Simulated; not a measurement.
# OSi2, PBE: a self-consistent calculation at fixed positions

Program: an electronic-structure code (development build), plane waves with its own PAW datasets. The cell is a known structure type with other elements put in, at an estimated volume. It was generated, and needn't be a real material.

## Input

Lengths are in Å, energies in eV and positions fractional. Keys for the starting density, mixing and convergence are left out.

```yaml
crystal:
  lattice:
    - [3.371377, 0.0, 0.0]
    - [-1.685688, 2.9197, 0.0]
    - [0.0, 0.0, 3.850036]
  atoms:
    - { symbol: O, position: [0.0, 0.0, 0.0] }
    - { symbol: Si, position: [0.3333, 0.6667, 0.5] }
    - { symbol: Si, position: [0.6666, 0.3333, 0.5] }
kpoints:
  mp_grid: { grid: [6, 6, 5], shift: [0.0, 0.0, 0.5] }
magnetization:
  spin_polarized: false
scf:
  occupations: { method: methfessel_paxton, width: 0.0159 }
  lower_state_search: "off"
hamiltonian:
  pseudopotentials: { kind: paw }
  xc: pbe
basis:
  ecutwfc: 420
```

## Result

- Free energy: -1832.1514 eV per cell, -610.7171 eV per atom (its zero depends on the PAW datasets)
- Energy extrapolated to zero smearing: -1832.1513 eV per cell
- Valence electrons: 14
- k-points at the start of the run: 39
- Spin: not polarised

Electrons near each atom are the smooth valence density's integral over a sphere (radii in Å: O 0.95, Si 1.40). The spheres may overlap, only waves up to 11 Å⁻¹ are summed, and the values aren't ionic charges.

| Atom | Electrons |
|---|---|
| O 1 | 5.38 |
| Si 2 | 4.40 |
| Si 3 | 4.40 |

Long-wave Fourier components of the smooth valence density, as its integral over the cell times exp(-iG·r), in electrons:

| h k l | d, Å | Re | Im |
|---|---|---|---|
| 0 0 1 | 3.850 | 1.22 | 0.00 |
| 0 1 0 | 2.920 | 3.35 | 0.00 |
| 1 0 0 | 2.920 | 3.35 | 0.00 |
| 1 -1 0 | 2.920 | 3.35 | 0.00 |
| 0 1 1 | 2.326 | 4.04 | 0.00 |
| 0 1 -1 | 2.326 | 4.04 | 0.00 |
| 1 0 1 | 2.326 | 4.04 | 0.00 |
| 1 0 -1 | 2.326 | 4.04 | 0.00 |
| 1 -1 1 | 2.326 | 4.04 | 0.00 |
| 1 -1 -1 | 2.326 | 4.04 | 0.00 |
| 0 0 2 | 1.925 | 3.49 | 0.00 |
| 1 1 0 | 1.686 | 1.59 | 0.00 |
| 1 -2 0 | 1.686 | 1.59 | 0.00 |
| 2 -1 0 | 1.686 | 1.59 | 0.00 |

This state isn't known to be the ground state.
